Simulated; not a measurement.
# N2Sr4H2, r2SCAN: a self-consistent calculation at fixed positions

Program: an electronic-structure code (development build), plane waves with its own PAW datasets. The cell is a slab in vacuum. It was generated, and needn't be a real material.

## Input

Lengths are in Å, energies in eV and positions fractional. Keys for the starting density, mixing and convergence are left out.

```yaml
crystal:
  lattice:
    - [3.767698, 0.0, 0.0]
    - [-0.402278, -7.700822, 0.0]
    - [0.0, 0.0, 13.090481]
  atoms:
    - { symbol: "N", position: [0.765798, 0.625101, 0.099717] }
    - { symbol: "N", position: [0.266953, 0.854069, 0.310763] }
    - { symbol: Sr, position: [0.281228, 0.40384, 0.094987] }
    - { symbol: Sr, position: [0.704754, 0.628522, 0.304836] }
    - { symbol: Sr, position: [0.236977, 0.848316, 0.115362] }
    - { symbol: Sr, position: [0.744647, 0.070604, 0.308615] }
    - { symbol: H, position: [0.726576, 0.108687, 0.114759] }
    - { symbol: H, position: [0.246017, 0.358715, 0.313838] }
kpoints:
  mp_grid: { grid: [5, 3, 1], shift: [0.5, 0.0, 0.0] }
magnetization:
  spin_polarized: false
scf:
  occupations: { method: fermi_dirac }
  lower_state_search: "off"
hamiltonian:
  pseudopotentials: { kind: paw }
  xc: r2scan
basis:
  ecutwfc: 500
```

## Result

- Free energy: -15025.7229 eV per cell, -1878.2154 eV per atom (its zero depends on the PAW datasets)
- Energy extrapolated to zero smearing: -15025.7227 eV per cell
- Valence electrons: 52
- k-points at the start of the run: 8
- Spin: not polarised

Electrons near each atom are the smooth valence density's integral over a sphere (radii in Å: N 1.02, Sr 1.40, H 0.66). The spheres may overlap, only waves up to 11 Å⁻¹ are summed, and the values aren't ionic charges.

| Atom | Electrons |
|---|---|
| N 1 | 4.70 |
| N 2 | 4.72 |
| Sr 3 | 8.09 |
| Sr 4 | 8.12 |
| Sr 5 | 8.16 |
| Sr 6 | 8.12 |
| H 7 | 0.62 |
| H 8 | 0.61 |

Long-wave Fourier components of the smooth valence density, as its integral over the cell times exp(-iG·r), in electrons:

| h k l | d, Å | Re | Im |
|---|---|---|---|
| 0 0 1 | 13.091 | 10.9 | -38.6 |
| 0 1 0 | 7.701 | -0.62 | 11.0 |
| 0 1 1 | 6.638 | 2.69 | 0.04 |
| 0 1 -1 | 6.638 | -14.7 | 3.31 |
| 0 0 2 | 6.545 | -11.1 | -6.64 |
| 0 1 2 | 4.987 | -4.02 | 2.94 |
| 0 1 -2 | 4.987 | -6.48 | -10.1 |
| 0 0 3 | 4.364 | 9.54 | -8.48 |
| 0 2 0 | 3.850 | 2.51 | 0.49 |
| 0 1 3 | 3.796 | 3.51 | 6.55 |
| 0 1 -3 | 3.796 | 1.81 | -4.12 |
| 1 0 0 | 3.763 | -2.61 | -0.12 |
| 0 2 1 | 3.694 | -1.62 | 3.88 |
| 0 2 -1 | 3.694 | 1.04 | 7.84 |

This state isn't known to be the ground state.
